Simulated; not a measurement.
# Al4Tm2, PBE +U: a self-consistent calculation at fixed positions

Program: an electronic-structure code (development build), plane waves with its own PAW datasets. The cell is a known structure type with other elements put in, at an estimated volume. It was generated, and needn't be a real material.

## Input

Lengths are in Å, energies in eV and positions fractional. Keys for the starting density, mixing and convergence are left out.

```yaml
crystal:
  lattice:
    - [0.0, 3.84756645, 3.84756645]
    - [3.84756645, 0.0, 3.84756645]
    - [3.84756645, 3.84756645, 0.0]
  atoms:
    - { symbol: Al, position: [0.625, 0.625, 0.625] }
    - { symbol: Al, position: [0.125, 0.625, 0.625] }
    - { symbol: Al, position: [0.625, 0.625, 0.125] }
    - { symbol: Al, position: [0.625, 0.125, 0.625] }
    - { symbol: Tm, position: [0.0, 0.0, 0.0], spin: 2.0 }
    - { symbol: Tm, position: [0.25, 0.25, 0.25], spin: -2.0 }
kpoints:
  mp_grid: { grid: [4, 4, 4], shift: [0.0, 0.0, 0.0] }
magnetization:
  spin_polarized: true
scf:
  occupations: { method: fermi_dirac }
hamiltonian:
  pseudopotentials: { kind: paw }
  xc: pbe
  hubbard:
    projectors: all-electron-ortho-atomic
    sites: [{ species: Tm, l: f, u_eff: 4.19 }]
basis:
  ecutwfc: 420
```

## Result

- Free energy: -27974.4990 eV per cell, -4662.4165 eV per atom (its zero depends on the PAW datasets)
- Energy extrapolated to zero smearing: -27974.4147 eV per cell
- Valence electrons: 58
- k-points at the start of the run: 36 (the crystal's symmetry wasn't imposed)
- Spin: collinear
- Total spin moment of the cell: about 0.0 μB

Electrons near each atom are the smooth valence density's integral over a sphere (radii in Å: Al 1.40, Tm 1.40). The spheres may overlap, only waves up to 11 Å⁻¹ are summed, and the values aren't ionic charges. The spin moments are the program's own, from other spheres that don't overlap.

| Atom | Electrons | Spin moment, μB |
|---|---|---|
| Al 1 | 2.25 | 0.00 |
| Al 2 | 2.25 | 0.00 |
| Al 3 | 2.25 | 0.00 |
| Al 4 | 2.25 | 0.00 |
| Tm 5 | 20.99 | 1.33 |
| Tm 6 | 20.98 | -1.34 |

Long-wave Fourier components of the smooth valence density, as its integral over the cell times exp(-iG·r), in electrons:

| h k l | d, Å | Re | Im |
|---|---|---|---|
| 1 1 1 | 4.443 | 16.8 | 16.8 |
| 0 0 1 | 4.443 | 16.8 | -16.8 |
| 0 1 0 | 4.443 | 16.8 | -16.8 |
| 1 0 0 | 4.443 | 16.8 | -16.8 |
| 1 1 2 | 2.721 | 29.7 | 0.00 |
| 1 2 1 | 2.721 | 29.7 | 0.00 |
| 1 -1 0 | 2.721 | 29.6 | 0.00 |
| 2 1 1 | 2.721 | 29.7 | 0.00 |
| 0 1 -1 | 2.721 | 29.7 | 0.00 |
| 1 0 -1 | 2.721 | 29.7 | 0.00 |
| 1 2 2 | 2.320 | 13.3 | -13.3 |
| 2 1 2 | 2.320 | 13.3 | -13.3 |
| 0 2 1 | 2.320 | 13.3 | 13.3 |
| 2 0 1 | 2.320 | 13.3 | 13.3 |

This state isn't known to be the ground state. An open f shell has many self-consistent states, and a run often ends in a higher one.
